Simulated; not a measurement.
# SiCOAlH7, PBE: a self-consistent calculation at fixed positions

Program: an electronic-structure code (development build), plane waves with its own PAW datasets. The system is an isolated atom, molecule or cluster in a periodic box.

## Input

Lengths are in Å, energies in eV and positions fractional. Keys for the starting density, mixing and convergence are left out.

```yaml
crystal:
  lattice:
    - [14.321345, 0.0, 0.0]
    - [0.0, 16.083192, 0.0]
    - [0.0, 0.0, 15.170052]
  atoms:
    - { symbol: Si, position: [0.454046707, 0.582682582, 0.580866564] }
    - { symbol: C, position: [0.559377488, 0.527979287, 0.504410692] }
    - { symbol: O, position: [0.526206045, 0.516899982, 0.420634088] }
    - { symbol: Al, position: [0.465457511, 0.403055928, 0.420546287] }
    - { symbol: H, position: [0.495038603, 0.65638616, 0.617345982] }
    - { symbol: H, position: [0.425138889, 0.526602973, 0.635702811] }
    - { symbol: H, position: [0.386033076, 0.612444519, 0.517573536] }
    - { symbol: H, position: [0.580719198, 0.479273024, 0.542309336] }
    - { symbol: H, position: [0.614113942, 0.579241314, 0.504251252] }
    - { symbol: H, position: [0.385886058, 0.39382186, 0.462624797] }
    - { symbol: H, position: [0.51970526, 0.34361384, 0.364297189] }
kpoints:
  mp_grid: { grid: [1, 1, 1], shift: [0.0, 0.0, 0.0] }
magnetization:
  spin_polarized: false
scf:
  occupations: { method: fermi_dirac }
  lower_state_search: "off"
hamiltonian:
  pseudopotentials: { kind: paw }
  xc: pbe
basis:
  ecutwfc: 420
```

## Result

- Free energy: -2099.2642 eV per cell, -190.8422 eV per atom (its zero depends on the PAW datasets)
- Energy extrapolated to zero smearing: -2099.2642 eV per cell
- Valence electrons: 24
- k-points at the start of the run: 1
- Spin: not polarised

Electrons near each atom are the smooth valence density's integral over a sphere (radii in Å: Si 1.40, C 1.06, O 0.95, Al 1.40, H 0.66). The spheres may overlap, only waves up to 11 Å⁻¹ are summed, and the values aren't ionic charges.

| Atom | Electrons |
|---|---|
| Si 1 | 4.23 |
| C 2 | 4.72 |
| O 3 | 5.83 |
| Al 4 | 2.57 |
| H 5 | 0.75 |
| H 6 | 0.85 |
| H 7 | 0.74 |
| H 8 | 0.99 |
| H 9 | 0.83 |
| H 10 | 0.81 |
| H 11 | 0.72 |

Long-wave Fourier components of the smooth valence density, as its integral over the cell times exp(-iG·r), in electrons:

| h k l | d, Å | Re | Im |
|---|---|---|---|
| 0 1 0 | 16.083 | -20.8 | 2.32 |
| 0 0 1 | 15.170 | -20.8 | -1.44 |
| 1 0 0 | 14.321 | -21.7 | 0.26 |
| 0 1 1 | 11.036 | 15.4 | -0.79 |
| 0 1 -1 | 11.036 | 21.0 | -3.54 |
| 1 1 0 | 10.696 | 18.8 | -2.76 |
| 1 -1 0 | 10.696 | 19.0 | 1.39 |
| 1 0 1 | 10.414 | 19.7 | 1.07 |
| 1 0 -1 | 10.414 | 17.7 | -1.99 |
| 1 1 1 | 8.741 | -14.6 | 1.84 |
| 1 1 -1 | 8.741 | -17.8 | 3.74 |
| 1 -1 1 | 8.741 | -20.1 | -3.07 |
| 1 -1 -1 | 8.741 | -13.2 | 0.89 |
| 0 2 0 | 8.042 | 13.6 | -4.30 |

This state isn't known to be the ground state.
